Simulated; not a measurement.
# Gd2Cs2Cd2Se6, PBE: a self-consistent calculation at fixed positions

Program: an electronic-structure code (development build), plane waves with its own PAW datasets. The cell is a slab in vacuum. It was generated, and needn't be a real material.

## Input

Lengths are in Å, energies in eV and positions fractional. Keys for the starting density, mixing and convergence are left out.

```yaml
crystal:
  lattice:
    - [4.313169, 0.0, 0.0]
    - [2.284364, -7.935206, 0.0]
    - [0.0, 0.0, 22.26231]
  atoms:
    - { symbol: Gd, position: [0.159384, 0.004905, 0.498272] }
    - { symbol: Gd, position: [0.067124, 0.003462, 0.241064] }
    - { symbol: Cs, position: [0.359833, 0.493608, 0.371032] }
    - { symbol: Cs, position: [0.764414, 0.517589, 0.114364] }
    - { symbol: Cd, position: [0.644407, 0.924144, 0.36954] }
    - { symbol: Cd, position: [0.496399, 0.093213, 0.113675] }
    - { symbol: Se, position: [0.752783, 0.765666, 0.469174] }
    - { symbol: Se, position: [0.446128, 0.235228, 0.218855] }
    - { symbol: Se, position: [0.382499, 0.240738, 0.009212] }
    - { symbol: Se, position: [0.686847, 0.76987, 0.266971] }
    - { symbol: Se, position: [0.053545, 0.127163, 0.36975] }
    - { symbol: Se, position: [0.093393, 0.885066, 0.114504] }
kpoints:
  mp_grid: { grid: [4, 3, 1], shift: [0.0, 0.0, 0.0] }
magnetization:
  spin_polarized: false
scf:
  occupations: { method: fermi_dirac }
  lower_state_search: "off"
hamiltonian:
  pseudopotentials: { kind: paw }
  xc: pbe
basis:
  ecutwfc: 420
```

## Result

- Free energy: -79326.7947 eV per cell, -6610.5662 eV per atom (its zero depends on the PAW datasets)
- Energy extrapolated to zero smearing: -79325.8380 eV per cell
- Valence electrons: 190
- k-points at the start of the run: 7
- Spin: not polarised

Electrons near each atom are the smooth valence density's integral over a sphere (radii in Å: Gd 1.40, Cs 1.40, Cd 1.40, Se 1.40). The spheres may overlap, only waves up to 11 Å⁻¹ are summed, and the values aren't ionic charges.

| Atom | Electrons |
|---|---|
| Gd 1 | 15.83 |
| Gd 2 | 15.78 |
| Cs 3 | 6.69 |
| Cs 4 | 6.68 |
| Cd 5 | 18.84 |
| Cd 6 | 18.78 |
| Se 7 | 15.06 |
| Se 8 | 15.06 |
| Se 9 | 14.73 |
| Se 10 | 15.04 |
| Se 11 | 15.06 |
| Se 12 | 14.97 |

Long-wave Fourier components of the smooth valence density, as its integral over the cell times exp(-iG·r), in electrons:

| h k l | d, Å | Re | Im |
|---|---|---|---|
| 0 0 1 | 22.262 | -11.8 | -115 |
| 0 0 2 | 11.131 | 3.45 | 0.42 |
| 0 1 0 | 7.935 | 77.3 | -2.90 |
| 0 1 1 | 7.475 | -13.9 | -78.7 |
| 0 1 -1 | 7.475 | -14.5 | 15.3 |
| 0 0 3 | 7.421 | -11.0 | -28.8 |
| 0 1 2 | 6.461 | -12.4 | -2.29 |
| 0 1 -2 | 6.461 | 13.4 | -1.02 |
| 0 0 4 | 5.566 | 2.29 | -0.09 |
| 0 1 3 | 5.420 | -10.5 | -27.4 |
| 0 1 -3 | 5.420 | -15.7 | -3.03 |
| 0 1 4 | 4.556 | -2.66 | -2.51 |
| 0 1 -4 | 4.556 | -7.33 | 3.50 |
| 0 0 5 | 4.452 | -11.6 | -4.33 |

This state isn't known to be the ground state.
